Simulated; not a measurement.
# Zn2F4, PBE: a self-consistent calculation at fixed positions

Program: an electronic-structure code (development build), plane waves with its own PAW datasets. The cell matches entry 2103615 of the Crystallography Open Database, at 0.998 times its volume per atom.

## Input

Lengths are in Å, energies in eV and positions fractional. Keys for the starting density, mixing and convergence are left out.

```yaml
crystal:
  lattice:
    - [4.700068, 0.0, 0.0]
    - [0.0, 4.700068, 0.0]
    - [0.0, 0.0, 3.131114]
  atoms:
    - { symbol: Zn, position: [0.0, 0.0, 0.0] }
    - { symbol: Zn, position: [0.5, 0.5, 0.5] }
    - { symbol: F, position: [0.3035, 0.3035, 0.0] }
    - { symbol: F, position: [0.1965, 0.8035, 0.5] }
    - { symbol: F, position: [0.6965, 0.6965, 0.0] }
    - { symbol: F, position: [0.8035, 0.1965, 0.5] }
kpoints:
  mp_grid: { grid: [4, 4, 6], shift: [0.5, 0.5, 0.0] }
magnetization:
  spin_polarized: false
scf:
  occupations: { method: fermi_dirac }
  lower_state_search: "off"
hamiltonian:
  pseudopotentials: { kind: paw }
  xc: pbe
basis:
  ecutwfc: 420
```

## Result

- Free energy: -9874.1211 eV per cell, -1645.6869 eV per atom (its zero depends on the PAW datasets)
- Energy extrapolated to zero smearing: -9874.1211 eV per cell
- Valence electrons: 52
- k-points at the start of the run: 12
- Spin: not polarised

Electrons near each atom are the smooth valence density's integral over a sphere (radii in Å: Zn 1.40, F 0.96). The spheres may overlap, only waves up to 11 Å⁻¹ are summed, and the values aren't ionic charges.

| Atom | Electrons |
|---|---|
| Zn 1 | 11.61 |
| Zn 2 | 11.61 |
| F 3 | 6.74 |
| F 4 | 6.74 |
| F 5 | 6.74 |
| F 6 | 6.74 |

Long-wave Fourier components of the smooth valence density, as its integral over the cell times exp(-iG·r), in electrons:

| h k l | d, Å | Re | Im |
|---|---|---|---|
| 1 1 0 | 3.323 | 20.0 | 0.00 |
| 1 -1 0 | 3.323 | 20.0 | 0.00 |
| 0 1 1 | 2.606 | 8.89 | 0.00 |
| 0 1 -1 | 2.606 | 8.89 | 0.00 |
| 1 0 1 | 2.606 | 8.89 | 0.00 |
| 1 0 -1 | 2.606 | 8.89 | 0.00 |
| 0 2 0 | 2.350 | 0.09 | 0.00 |
| 2 0 0 | 2.350 | 0.09 | 0.00 |
| 1 1 1 | 2.279 | -16.2 | 0.00 |
| 1 1 -1 | 2.279 | -16.2 | 0.00 |
| 1 -1 1 | 2.279 | 16.2 | 0.00 |
| 1 -1 -1 | 2.279 | 16.2 | 0.00 |
| 1 2 0 | 2.102 | 9.91 | 0.00 |
| 1 -2 0 | 2.102 | -9.91 | 0.00 |

This state isn't known to be the ground state.
